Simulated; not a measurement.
# O2SNd2, PBE: a self-consistent calculation at fixed positions

Program: an electronic-structure code (development build), plane waves with its own PAW datasets. The cell matches entry 4124662 of the Crystallography Open Database, at 1.042 times its volume per atom.

## Input

Lengths are in Å, energies in eV and positions fractional. Keys for the starting density, mixing and convergence are left out.

```yaml
crystal:
  lattice:
    - [4.000504, 0.0, 0.0]
    - [-2.000252, 3.464542, 0.0]
    - [0.0, 0.0, 6.883788]
  atoms:
    - { symbol: O, position: [0.3333, 0.6667, 0.64] }
    - { symbol: O, position: [0.6667, 0.3333, 0.36] }
    - { symbol: S, position: [0.0, 0.0, 0.0] }
    - { symbol: Nd, position: [0.3333, 0.6667, 0.29] }
    - { symbol: Nd, position: [0.6667, 0.3333, 0.71] }
kpoints:
  mp_grid: { grid: [5, 5, 3], shift: [0.0, 0.0, 0.0] }
magnetization:
  spin_polarized: false
scf:
  occupations: { method: fermi_dirac }
  lower_state_search: "off"
hamiltonian:
  pseudopotentials: { kind: paw }
  xc: pbe
basis:
  ecutwfc: 420
```

## Result

- Free energy: -16705.8356 eV per cell, -3341.1671 eV per atom (its zero depends on the PAW datasets)
- Energy extrapolated to zero smearing: -16705.2754 eV per cell
- Valence electrons: 46
- k-points at the start of the run: 24
- Spin: not polarised

Electrons near each atom are the smooth valence density's integral over a sphere (radii in Å: O 0.95, S 1.32, Nd 1.40). The spheres may overlap, only waves up to 11 Å⁻¹ are summed, and the values aren't ionic charges.

| Atom | Electrons |
|---|---|
| O 1 | 5.66 |
| O 2 | 5.66 |
| S 3 | 5.31 |
| Nd 4 | 11.53 |
| Nd 5 | 11.53 |

Long-wave Fourier components of the smooth valence density, as its integral over the cell times exp(-iG·r), in electrons:

| h k l | d, Å | Re | Im |
|---|---|---|---|
| 0 0 1 | 6.884 | -7.89 | 0.00 |
| 1 0 0 | 3.465 | -9.33 | 0.00 |
| 0 1 0 | 3.465 | -9.33 | 0.00 |
| 1 -1 0 | 3.465 | -9.35 | 0.00 |
| 0 0 2 | 3.442 | -11.9 | 0.00 |
| 1 0 1 | 3.095 | 2.28 | 0.00 |
| 1 0 -1 | 3.095 | 12.7 | 0.00 |
| 0 1 1 | 3.095 | 12.7 | 0.00 |
| 0 1 -1 | 3.095 | 2.28 | 0.00 |
| 1 -1 1 | 3.095 | 12.8 | 0.00 |
| 1 -1 -1 | 3.095 | 2.29 | 0.00 |
| 0 1 2 | 2.442 | 9.03 | 0.00 |
| 0 1 -2 | 2.442 | 4.14 | 0.00 |
| 1 0 2 | 2.442 | 4.14 | 0.00 |

This state isn't known to be the ground state.
